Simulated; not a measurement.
# Ge2Pr2, a composed functional: a self-consistent calculation at fixed positions

Program: an electronic-structure code (development build), plane waves with its own PAW datasets. The cell is strained, with displaced atoms. It was generated, and needn't be a real material.

## Input

Lengths are in Å, energies in eV and positions fractional. Keys for the starting density, mixing and convergence are left out.

```yaml
crystal:
  lattice:
    - [4.461362, 9.8e-05, -0.000772]
    - [2.230559, -5.53382, -3.3e-05]
    - [0.000701, 0.000259, -4.051697]
  atoms:
    - { symbol: Ge, position: [0.070703, 0.845058, 0.777042] }
    - { symbol: Ge, position: [0.922443, 0.149627, 0.238272] }
    - { symbol: Pr, position: [0.341912, 0.282769, 0.725821] }
    - { symbol: Pr, position: [0.643935, 0.702962, 0.238607] }
kpoints:
  mp_grid: { grid: [4, 3, 5], shift: [0.0, 0.0, 0.0] }
magnetization:
  spin_polarized: false
scf:
  occupations: { method: fermi_dirac, width: 0.0114 }
  lower_state_search: "off"
hamiltonian:
  pseudopotentials: { kind: paw }
  xc: { exchange: b88, correlation: lyp }
basis:
  ecutwfc: 420
```

## Result

- Free energy: -22519.7547 eV per cell, -5629.9387 eV per atom (its zero depends on the PAW datasets)
- Energy extrapolated to zero smearing: -22519.7474 eV per cell
- Valence electrons: 54
- k-points at the start of the run: 31
- Spin: not polarised

Electrons near each atom are the smooth valence density's integral over a sphere (radii in Å: Ge 1.40, Pr 1.40). The spheres may overlap, only waves up to 11 Å⁻¹ are summed, and the values aren't ionic charges.

| Atom | Electrons |
|---|---|
| Ge 1 | 13.09 |
| Ge 2 | 13.09 |
| Pr 3 | 10.47 |
| Pr 4 | 10.44 |

Long-wave Fourier components of the smooth valence density, as the integral over the cell of the density times exp(-iG·r), in electrons:

| h k l | d, Å | Re | Im |
|---|---|---|---|
| 0 1 0 | 5.534 | 9.37 | 0.02 |
| 1 0 0 | 4.138 | 10.9 | 0.02 |
| 1 1 0 | 4.138 | 9.65 | -0.17 |
| 0 0 1 | 4.052 | 2.13 | -0.20 |
| 0 1 -1 | 3.269 | 6.03 | 1.99 |
| 0 1 1 | 3.269 | -3.12 | 2.42 |
| 1 0 1 | 2.896 | 19.3 | 1.08 |
| 1 1 1 | 2.895 | -14.5 | -1.48 |
| 1 1 -1 | 2.894 | 19.3 | 0.77 |
| 1 0 -1 | 2.894 | -14.7 | 0.10 |
| 1 -1 0 | 2.843 | 12.3 | 0.01 |
| 1 2 0 | 2.843 | 11.4 | 1.36 |
| 0 2 0 | 2.767 | -15.0 | -0.99 |
| 1 -1 1 | 2.328 | 18.6 | -0.45 |

This state isn't known to be the ground state. Spin polarisation was switched off, and a magnetic state may lie much lower.
